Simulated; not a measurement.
# Si2Ni4, PBE: a self-consistent calculation at fixed positions

Program: an electronic-structure code (development build), plane waves with its own PAW datasets. The cell is strained, with displaced atoms. It was generated, and needn't be a real material.

## Input

Lengths are in Å, energies in eV and positions fractional. Keys for the starting density, mixing and convergence are left out.

```yaml
crystal:
  lattice:
    - [3.832891, -0.029464, 0.038614]
    - [-1.941962, 3.342703, -0.026834]
    - [0.049625, -0.01117, 4.952477]
  atoms:
    - { symbol: Si, position: [0.334578, 0.700117, 0.753647] }
    - { symbol: Si, position: [0.632187, 0.335842, 0.241589] }
    - { symbol: Ni, position: [0.996239, 0.987316, 0.001491] }
    - { symbol: Ni, position: [0.003417, 0.991393, 0.503901] }
    - { symbol: Ni, position: [0.315166, 0.688078, 0.239912] }
    - { symbol: Ni, position: [0.682965, 0.369701, 0.77082] }
kpoints:
  mp_grid: { grid: [6, 5, 4], shift: [0.0, 0.0, 0.0] }
magnetization:
  spin_polarized: false
scf:
  occupations: { method: fermi_dirac, width: 0.1205 }
  lower_state_search: "off"
hamiltonian:
  pseudopotentials: { kind: paw }
  xc: pbe
basis:
  ecutwfc: 420
```

## Result

- Free energy: -24633.1315 eV per cell, -4105.5219 eV per atom (its zero depends on the PAW datasets)
- Energy extrapolated to zero smearing: -24633.0614 eV per cell
- Valence electrons: 80
- k-points at the start of the run: 62
- Spin: not polarised

Electrons near each atom are the smooth valence density's integral over a sphere (radii in Å: Si 1.40, Ni 1.38). The spheres may overlap, only waves up to 11 Å⁻¹ are summed, and the values aren't ionic charges.

| Atom | Electrons |
|---|---|
| Si 1 | 4.10 |
| Si 2 | 4.11 |
| Ni 3 | 18.26 |
| Ni 4 | 18.11 |
| Ni 5 | 18.46 |
| Ni 6 | 18.49 |

Long-wave Fourier components of the smooth valence density, as its integral over the cell times exp(-iG·r), in electrons:

| h k l | d, Å | Re | Im |
|---|---|---|---|
| 0 0 1 | 4.952 | 3.33 | 0.14 |
| 1 -1 0 | 3.343 | 11.7 | -5.17 |
| 0 1 0 | 3.328 | 12.2 | 4.85 |
| 1 0 0 | 3.299 | 15.4 | -0.22 |
| 1 -1 1 | 2.796 | 18.7 | 3.21 |
| 0 1 -1 | 2.767 | -21.6 | 3.39 |
| 1 0 1 | 2.765 | -23.6 | 1.67 |
| 0 1 1 | 2.756 | 18.5 | -3.72 |
| 1 -1 -1 | 2.746 | -21.1 | -4.72 |
| 1 0 -1 | 2.727 | 21.3 | 1.15 |
| 0 0 2 | 2.476 | -0.58 | 0.76 |
| 1 -1 2 | 2.009 | 35.6 | -0.32 |
| 1 0 2 | 1.995 | 25.5 | -0.95 |
| 0 1 -2 | 1.990 | 28.4 | 1.22 |

This state isn't known to be the ground state.
